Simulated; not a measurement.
# Ge4Rh4Lu4, r2SCAN: a self-consistent calculation at fixed positions

Program: an electronic-structure code (development build), plane waves with its own PAW datasets. The cell is strained, with displaced atoms. It was generated, and needn't be a real material.

## Input

Lengths are in Å, energies in eV and positions fractional. Keys for the starting density, mixing and convergence are left out.

```yaml
crystal:
  lattice:
    - [6.52845, 0.115291, 0.029888]
    - [0.072159, 4.253783, 0.041682]
    - [0.033247, 0.07408, 7.582451]
  atoms:
    - { symbol: Ge, position: [0.774324, 0.258233, 0.625222] }
    - { symbol: Ge, position: [0.711094, 0.734228, 0.085291] }
    - { symbol: Ge, position: [0.290763, 0.243495, 0.88889] }
    - { symbol: Ge, position: [0.205938, 0.779805, 0.400707] }
    - { symbol: Rh, position: [0.160229, 0.269857, 0.567879] }
    - { symbol: Rh, position: [0.336067, 0.744342, 0.069652] }
    - { symbol: Rh, position: [0.647825, 0.29404, 0.925182] }
    - { symbol: Rh, position: [0.8387, 0.720794, 0.44888] }
    - { symbol: Lu, position: [0.528096, 0.265018, 0.291538] }
    - { symbol: Lu, position: [0.999693, 0.703088, 0.820453] }
    - { symbol: Lu, position: [0.004194, 0.236327, 0.213013] }
    - { symbol: Lu, position: [0.49907, 0.738202, 0.692042] }
kpoints:
  mp_grid: { grid: [3, 4, 3], shift: [0.0, 0.5, 0.0] }
magnetization:
  spin_polarized: false
scf:
  occupations: { method: fermi_dirac, width: 0.015 }
  lower_state_search: "off"
hamiltonian:
  pseudopotentials: { kind: paw }
  xc: r2scan
basis:
  ecutwfc: 500
```

## Result

- Free energy: -101858.5203 eV per cell, -8488.2100 eV per atom (its zero depends on the PAW datasets)
- Energy extrapolated to zero smearing: -101858.5185 eV per cell
- Valence electrons: 224
- k-points at the start of the run: 18
- Spin: not polarised

Electrons near each atom are the smooth valence density's integral over a sphere (radii in Å: Ge 1.40, Rh 1.40, Lu 1.40). The spheres may overlap, only waves up to 11 Å⁻¹ are summed, and the values aren't ionic charges.

| Atom | Electrons |
|---|---|
| Ge 1 | 13.42 |
| Ge 2 | 13.45 |
| Ge 3 | 13.43 |
| Ge 4 | 13.37 |
| Rh 5 | 16.50 |
| Rh 6 | 16.52 |
| Rh 7 | 16.68 |
| Rh 8 | 16.47 |
| Lu 9 | 22.95 |
| Lu 10 | 23.00 |
| Lu 11 | 22.97 |
| Lu 12 | 23.00 |

Long-wave Fourier components of the smooth valence density, as the integral over the cell of the density times exp(-iG·r), in electrons:

| h k l | d, Å | Re | Im |
|---|---|---|---|
| 0 0 1 | 7.581 | 1.45 | 3.00 |
| 1 0 0 | 6.525 | -1.31 | 2.85 |
| 1 0 1 | 4.966 | -10.2 | -2.55 |
| 1 0 -1 | 4.925 | -9.92 | 1.88 |
| 0 1 0 | 4.251 | -15.0 | -0.54 |
| 0 0 2 | 3.791 | -16.2 | 2.21 |
| 0 1 1 | 3.739 | -28.1 | -6.52 |
| 0 1 -1 | 3.678 | 22.5 | 10.1 |
| 1 1 0 | 3.619 | 2.42 | -6.31 |
| 1 -1 0 | 3.507 | -2.14 | -8.06 |
| 1 1 1 | 3.294 | 2.06 | -6.13 |
| 1 0 2 | 3.290 | 9.24 | 5.94 |
| 1 0 -2 | 3.266 | -5.94 | -9.60 |
| 2 0 0 | 3.263 | 16.0 | -9.97 |

This state isn't known to be the ground state.
